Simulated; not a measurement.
# Gd4In2Ge4, PBE: a self-consistent calculation at fixed positions

Program: an electronic-structure code (development build), plane waves with its own PAW datasets. The cell is strained, with displaced atoms. It was generated, and needn't be a real material.

## Input

Lengths are in Å, energies in eV and positions fractional. Keys for the starting density, mixing and convergence are left out.

```yaml
crystal:
  lattice:
    - [7.283192, 0.075954, -0.0615]
    - [0.075954, 6.995138, -0.005584]
    - [-0.035442, -0.003218, 4.120303]
  atoms:
    - { symbol: Gd, position: [0.176201, 0.675262, 0.547441] }
    - { symbol: Gd, position: [0.316491, 0.166549, 0.535357] }
    - { symbol: Gd, position: [0.828461, 0.349087, 0.517942] }
    - { symbol: Gd, position: [0.69041, 0.805916, 0.556716] }
    - { symbol: In, position: [0.992212, 0.998965, 0.991704] }
    - { symbol: In, position: [0.502398, 0.496775, 0.049684] }
    - { symbol: Ge, position: [0.395046, 0.861476, 0.925714] }
    - { symbol: Ge, position: [0.153219, 0.395593, 0.02474] }
    - { symbol: Ge, position: [0.593337, 0.126613, 0.947437] }
    - { symbol: Ge, position: [0.908956, 0.645902, 0.959054] }
kpoints:
  mp_grid: { grid: [3, 3, 5], shift: [0.5, 0.5, 0.0] }
magnetization:
  spin_polarized: false
scf:
  occupations: { method: fermi_dirac }
  lower_state_search: "off"
hamiltonian:
  pseudopotentials: { kind: paw }
  xc: pbe
basis:
  ecutwfc: 420
```

## Result

- Free energy: -65680.4416 eV per cell, -6568.0442 eV per atom (its zero depends on the PAW datasets)
- Energy extrapolated to zero smearing: -65678.8572 eV per cell
- Valence electrons: 154
- k-points at the start of the run: 23
- Spin: not polarised

Electrons near each atom are the smooth valence density's integral over a sphere (radii in Å: Gd 1.40, In 1.40, Ge 1.40). The spheres may overlap, only waves up to 11 Å⁻¹ are summed, and the values aren't ionic charges.

| Atom | Electrons |
|---|---|
| Gd 1 | 16.14 |
| Gd 2 | 16.06 |
| Gd 3 | 15.95 |
| Gd 4 | 16.10 |
| In 5 | 11.58 |
| In 6 | 11.64 |
| Ge 7 | 13.34 |
| Ge 8 | 13.25 |
| Ge 9 | 13.25 |
| Ge 10 | 13.42 |

Long-wave Fourier components of the smooth valence density, as its integral over the cell times exp(-iG·r), in electrons:

| h k l | d, Å | Re | Im |
|---|---|---|---|
| 1 0 0 | 7.281 | -0.35 | -3.64 |
| 0 1 0 | 6.994 | -3.79 | 5.35 |
| 1 1 0 | 5.098 | -18.7 | 4.98 |
| 1 -1 0 | 4.991 | -12.6 | -3.77 |
| 0 0 1 | 4.120 | 10.4 | 20.5 |
| 2 0 0 | 3.641 | -6.05 | 1.91 |
| 1 0 -1 | 3.612 | -1.48 | -0.17 |
| 1 0 1 | 3.560 | -4.02 | -5.36 |
| 0 1 -1 | 3.552 | 9.60 | -7.94 |
| 0 1 1 | 3.548 | -6.73 | 9.42 |
| 0 2 0 | 3.497 | -10.7 | -0.71 |
| 2 1 0 | 3.258 | 7.25 | 5.27 |
| 1 1 -1 | 3.225 | 5.12 | 17.6 |
| 2 -1 0 | 3.201 | 2.21 | 0.61 |

This state isn't known to be the ground state.
